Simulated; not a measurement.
# Cl4Pb2Ag2S2, r2SCAN: a self-consistent calculation at fixed positions

Program: an electronic-structure code (development build), plane waves with its own PAW datasets. The cell is a known structure type with other elements put in, at an estimated volume. It was generated, and needn't be a real material.

## Input

Lengths are in Å, energies in eV and positions fractional. Keys for the starting density, mixing and convergence are left out.

```yaml
crystal:
  lattice:
    - [3.970357, 0.0, 0.0]
    - [1.985179, -6.854891, 0.0]
    - [0.0, 0.0, -8.822572]
  atoms:
    - { symbol: Cl, position: [0.34378, 0.31244, 0.43785] }
    - { symbol: Cl, position: [0.65622, 0.68756, 0.93785] }
    - { symbol: Cl, position: [0.65622, 0.68756, 0.56215] }
    - { symbol: Cl, position: [0.34378, 0.31244, 0.06215] }
    - { symbol: Pb, position: [0.29152, 0.41696, 0.75] }
    - { symbol: Pb, position: [0.70848, 0.58304, 0.25] }
    - { symbol: Ag, position: [0.0, 0.0, 0.5] }
    - { symbol: Ag, position: [0.0, 0.0, 0.0] }
    - { symbol: S, position: [0.91903, 0.16194, 0.75] }
    - { symbol: S, position: [0.08097, 0.83806, 0.25] }
kpoints:
  mp_grid: { grid: [5, 3, 2], shift: [0.5, 0.5, 0.0] }
magnetization:
  spin_polarized: false
scf:
  occupations: { method: methfessel_paxton, width: 0.0313 }
  lower_state_search: "off"
hamiltonian:
  pseudopotentials: { kind: paw }
  xc: r2scan
basis:
  ecutwfc: 500
```

## Result

- Free energy: -45201.8716 eV per cell, -4520.1872 eV per atom (its zero depends on the PAW datasets)
- Energy extrapolated to zero smearing: -45201.8715 eV per cell
- Valence electrons: 106
- k-points at the start of the run: 16
- Spin: not polarised

Electrons near each atom are the smooth valence density's integral over a sphere (radii in Å: Cl 1.28, Pb 1.40, Ag 1.40, S 1.32). The spheres may overlap, only waves up to 11 Å⁻¹ are summed, and the values aren't ionic charges.

| Atom | Electrons |
|---|---|
| Cl 1 | 6.18 |
| Cl 2 | 6.18 |
| Cl 3 | 6.18 |
| Cl 4 | 6.18 |
| Pb 5 | 11.88 |
| Pb 6 | 11.88 |
| Ag 7 | 17.88 |
| Ag 8 | 17.88 |
| S 9 | 5.36 |
| S 10 | 5.36 |

Long-wave Fourier components of the smooth valence density, as its integral over the cell times exp(-iG·r), in electrons:

| h k l | d, Å | Re | Im |
|---|---|---|---|
| 0 1 0 | 6.855 | 9.78 | 0.00 |
| 0 1 1 | 5.413 | 10.9 | 0.00 |
| 0 1 -1 | 5.413 | -10.9 | 0.00 |
| 0 0 2 | 4.411 | 17.1 | 0.00 |
| 1 0 0 | 3.814 | 20.4 | 0.00 |
| 1 1 0 | 3.814 | 20.4 | 0.00 |
| 0 1 2 | 3.710 | 35.5 | 0.00 |
| 0 1 -2 | 3.710 | 35.5 | 0.00 |
| 1 0 1 | 3.501 | 7.97 | 0.00 |
| 1 0 -1 | 3.501 | -7.97 | 0.00 |
| 1 1 1 | 3.501 | -7.98 | 0.00 |
| 1 1 -1 | 3.501 | 7.98 | 0.00 |
| 0 2 0 | 3.427 | 21.3 | 0.00 |
| 0 2 1 | 3.195 | -4.39 | 0.00 |

This state isn't known to be the ground state.
